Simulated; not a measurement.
# Ag2Si2Pr, PBE: a self-consistent calculation at fixed positions

Program: an electronic-structure code (development build), plane waves with its own PAW datasets. The cell is a known structure type with other elements put in, then strained and with its atoms displaced. It was generated, and needn't be a real material.

## Input

Lengths are in Å, energies in eV and positions fractional. Keys for the starting density, mixing and convergence are left out.

```yaml
crystal:
  lattice:
    - [-0.16991, 4.151838, 0.13831]
    - [4.315319, -0.16991, 0.036195]
    - [2.027872, 1.819646, -5.290401]
  atoms:
    - { symbol: Ag, position: [0.723103, 0.23614, 0.505283] }
    - { symbol: Ag, position: [0.270375, 0.766856, 0.507717] }
    - { symbol: Si, position: [0.41084, 0.4282, 0.212809] }
    - { symbol: Si, position: [0.689233, 0.641911, 0.72158] }
    - { symbol: Pr, position: [0.038237, 0.956491, 0.976368] }
kpoints:
  mp_grid: { grid: [5, 5, 4], shift: [0.5, 0.5, 0.5] }
magnetization:
  spin_polarized: false
scf:
  occupations: { method: fermi_dirac }
  lower_state_search: "off"
hamiltonian:
  pseudopotentials: { kind: paw }
  xc: pbe
basis:
  ecutwfc: 420
```

## Result

- Free energy: -23387.7204 eV per cell, -4677.5441 eV per atom (its zero depends on the PAW datasets)
- Energy extrapolated to zero smearing: -23387.4936 eV per cell
- Valence electrons: 59
- k-points at the start of the run: 50
- Spin: not polarised

Electrons near each atom are the smooth valence density's integral over a sphere (radii in Å: Ag 1.40, Si 1.40, Pr 1.40). The spheres may overlap, only waves up to 11 Å⁻¹ are summed, and the values aren't ionic charges.

| Atom | Electrons |
|---|---|
| Ag 1 | 18.39 |
| Ag 2 | 18.41 |
| Si 3 | 3.35 |
| Si 4 | 3.67 |
| Pr 5 | 10.41 |

Long-wave Fourier components of the smooth valence density, as its integral over the cell times exp(-iG·r), in electrons:

| h k l | d, Å | Re | Im |
|---|---|---|---|
| 0 0 1 | 5.368 | -23.3 | 2.82 |
| 0 1 0 | 4.024 | 7.33 | 2.83 |
| 0 1 1 | 3.967 | 1.39 | 3.42 |
| 1 0 0 | 3.947 | 0.71 | -1.14 |
| 1 0 1 | 3.776 | 9.00 | -0.45 |
| 1 -1 0 | 3.111 | -18.5 | -3.88 |
| 1 1 1 | 2.868 | -16.9 | 1.02 |
| 1 0 -1 | 2.799 | 9.13 | -2.35 |
| 0 1 -1 | 2.780 | 3.73 | 0.16 |
| 1 -1 -1 | 2.733 | 26.8 | -1.22 |
| 0 1 2 | 2.724 | 7.76 | 2.59 |
| 0 0 2 | 2.684 | 26.0 | -1.17 |
| 1 -1 1 | 2.652 | 27.4 | -1.80 |
| 1 0 2 | 2.622 | 1.53 | 0.56 |

This state isn't known to be the ground state.
